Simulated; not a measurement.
# Ge4Te4, a composed functional: a self-consistent calculation at fixed positions

Program: an electronic-structure code (development build), plane waves with its own PAW datasets. The cell is strained, with displaced atoms. It was generated, and needn't be a real material.

## Input

Lengths are in Å, energies in eV and positions fractional. Keys for the starting density, mixing and convergence are left out.

```yaml
crystal:
  lattice:
    - [7.625124, -0.068928, 0.060769]
    - [-0.036712, 4.056049, 0.043028]
    - [0.046989, 0.062466, 5.921093]
  atoms:
    - { symbol: Ge, position: [0.068649, 0.242069, 0.826721] }
    - { symbol: Ge, position: [0.434206, 0.763511, 0.335667] }
    - { symbol: Ge, position: [0.568148, 0.243162, 0.666771] }
    - { symbol: Ge, position: [0.94299, 0.746728, 0.169427] }
    - { symbol: Te, position: [0.159132, 0.255587, 0.372967] }
    - { symbol: Te, position: [0.336179, 0.749446, 0.873979] }
    - { symbol: Te, position: [0.674364, 0.257704, 0.132033] }
    - { symbol: Te, position: [0.827046, 0.738711, 0.638458] }
kpoints:
  mp_grid: { grid: [2, 3, 2], shift: [0, 0, 0] }
magnetization:
  spin_polarized: false
scf:
  occupations: { method: fermi_dirac }
hamiltonian:
  pseudopotentials: { kind: paw }
  xc: { exchange: pbe, correlation: pbe, exx: { coeff: 0.445 } }
basis:
  ecutwfc: 420
```

## Result

The hybrid ran on the mesh above. Its free energy and density were then corrected to a 3×5×3 mesh, by adding the change that a PBE run showed between the two meshes.

- Free energy: -45130.0401 eV per cell, -5641.2550 eV per atom (its zero depends on the PAW datasets)
- Valence electrons: 120
- k-points at the start of the run: 8
- Spin: not polarised

Electrons near each atom are the smooth valence density's integral over a sphere (radii in Å: Ge 1.40, Te 1.40). The spheres may overlap, only waves up to 11 Å⁻¹ are summed, and the values aren't ionic charges.

| Atom | Electrons |
|---|---|
| Ge 1 | 12.64 |
| Ge 2 | 12.59 |
| Ge 3 | 12.64 |
| Ge 4 | 12.63 |
| Te 5 | 14.14 |
| Te 6 | 14.12 |
| Te 7 | 14.12 |
| Te 8 | 14.13 |

Long-wave Fourier components of the smooth valence density, as the integral over the cell of the density times exp(-iG·r), in electrons:

| h k l | d, Å | Re | Im |
|---|---|---|---|
| 1 0 0 | 7.623 | 0.73 | 0.41 |
| 0 0 1 | 5.920 | -0.30 | 0.54 |
| 1 0 1 | 4.713 | 3.60 | -1.06 |
| 1 0 -1 | 4.639 | 4.56 | 0.83 |
| 0 1 0 | 4.055 | -0.09 | -0.04 |
| 2 0 0 | 3.812 | 6.70 | -1.50 |
| 1 -1 0 | 3.607 | -1.97 | -0.08 |
| 1 1 0 | 3.553 | -0.50 | -2.39 |
| 0 1 1 | 3.379 | 5.09 | 1.26 |
| 0 1 -1 | 3.312 | -5.50 | 0.62 |
| 2 0 1 | 3.229 | -0.51 | 0.05 |
| 2 0 -1 | 3.181 | -1.02 | 2.73 |
| 1 -1 -1 | 3.096 | -13.9 | -3.01 |
| 1 1 1 | 3.082 | 16.5 | -0.43 |

This state isn't known to be the ground state.
